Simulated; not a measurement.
# YbCu4Si8, r2SCAN: a self-consistent calculation at fixed positions

Program: an electronic-structure code (development build), plane waves with its own PAW datasets. The cell is a known structure type with other elements put in, then strained and with its atoms displaced. It was generated, and needn't be a real material.

## Input

Lengths are in Å, energies in eV and positions fractional. Keys for the starting density, mixing and convergence are left out.

```yaml
crystal:
  lattice:
    - [0.029747, -0.104233, 5.090052]
    - [4.161607, -4.115767, 2.657482]
    - [4.236397, 4.220304, -2.607545]
  atoms:
    - { symbol: Yb, position: [0.034477, 0.037448, 0.014412] }
    - { symbol: Cu, position: [0.541443, 0.968454, 0.542963] }
    - { symbol: Cu, position: [0.493368, 0.498309, 0.997085] }
    - { symbol: Cu, position: [0.035537, 0.9931, 0.523429] }
    - { symbol: Cu, position: [0.025313, 0.471573, 0.986352] }
    - { symbol: Si, position: [0.026491, 0.283444, 0.347018] }
    - { symbol: Si, position: [0.38839, 0.610314, 0.353156] }
    - { symbol: Si, position: [0.956787, 0.661652, 0.623022] }
    - { symbol: Si, position: [0.695048, 0.341034, 0.658721] }
    - { symbol: Si, position: [0.535479, 0.765935, 0.802362] }
    - { symbol: Si, position: [0.247424, 0.171179, 0.746954] }
    - { symbol: Si, position: [0.473026, 0.22242, 0.198858] }
    - { symbol: Si, position: [0.727791, 0.758361, 0.227734] }
kpoints:
  mp_grid: { grid: [4, 3, 3], shift: [0.0, 0.0, 0.5] }
magnetization:
  spin_polarized: false
scf:
  occupations: { method: cold, width: 0.0105 }
  lower_state_search: standard
hamiltonian:
  pseudopotentials: { kind: paw }
  xc: r2scan
basis:
  ecutwfc: 500
```

## Result

- Free energy: -45436.9434 eV per cell, -3495.1495 eV per atom (its zero depends on the PAW datasets)
- Energy extrapolated to zero smearing: -45436.9435 eV per cell
- Valence electrons: 132
- k-points at the start of the run: 19
- Spin: not polarised

Electrons near each atom are the smooth valence density's integral over a sphere (radii in Å: Yb 1.40, Cu 1.40, Si 1.40). The spheres may overlap, only waves up to 11 Å⁻¹ are summed, and the values aren't ionic charges.

| Atom | Electrons |
|---|---|
| Yb 1 | 22.37 |
| Cu 2 | 19.36 |
| Cu 3 | 18.97 |
| Cu 4 | 19.44 |
| Cu 5 | 19.27 |
| Si 6 | 3.63 |
| Si 7 | 3.49 |
| Si 8 | 3.65 |
| Si 9 | 3.67 |
| Si 10 | 3.77 |
| Si 11 | 4.32 |
| Si 12 | 3.71 |
| Si 13 | 3.55 |

Long-wave Fourier components of the smooth valence density, as its integral over the cell times exp(-iG·r), in electrons:

| h k l | d, Å | Re | Im |
|---|---|---|---|
| 0 0 1 | 5.952 | 17.2 | 6.98 |
| 0 1 0 | 5.802 | 17.1 | -4.69 |
| 1 1 -1 | 4.410 | 13.9 | -0.92 |
| 1 1 0 | 4.375 | 13.8 | -12.4 |
| 1 0 -1 | 4.326 | 16.3 | -6.32 |
| 1 0 0 | 4.247 | 16.3 | -6.00 |
| 0 1 1 | 4.198 | -44.2 | -7.05 |
| 0 1 -1 | 4.112 | -41.0 | -14.9 |
| 1 1 -2 | 3.056 | 17.0 | -6.88 |
| 1 0 -2 | 3.045 | 16.1 | -8.10 |
| 1 2 0 | 3.036 | 10.7 | -13.7 |
| 1 2 -1 | 3.031 | 12.9 | -2.09 |
| 1 1 1 | 3.022 | 14.6 | -9.05 |
| 0 0 2 | 2.976 | 66.4 | -12.1 |

This state isn't known to be the ground state.
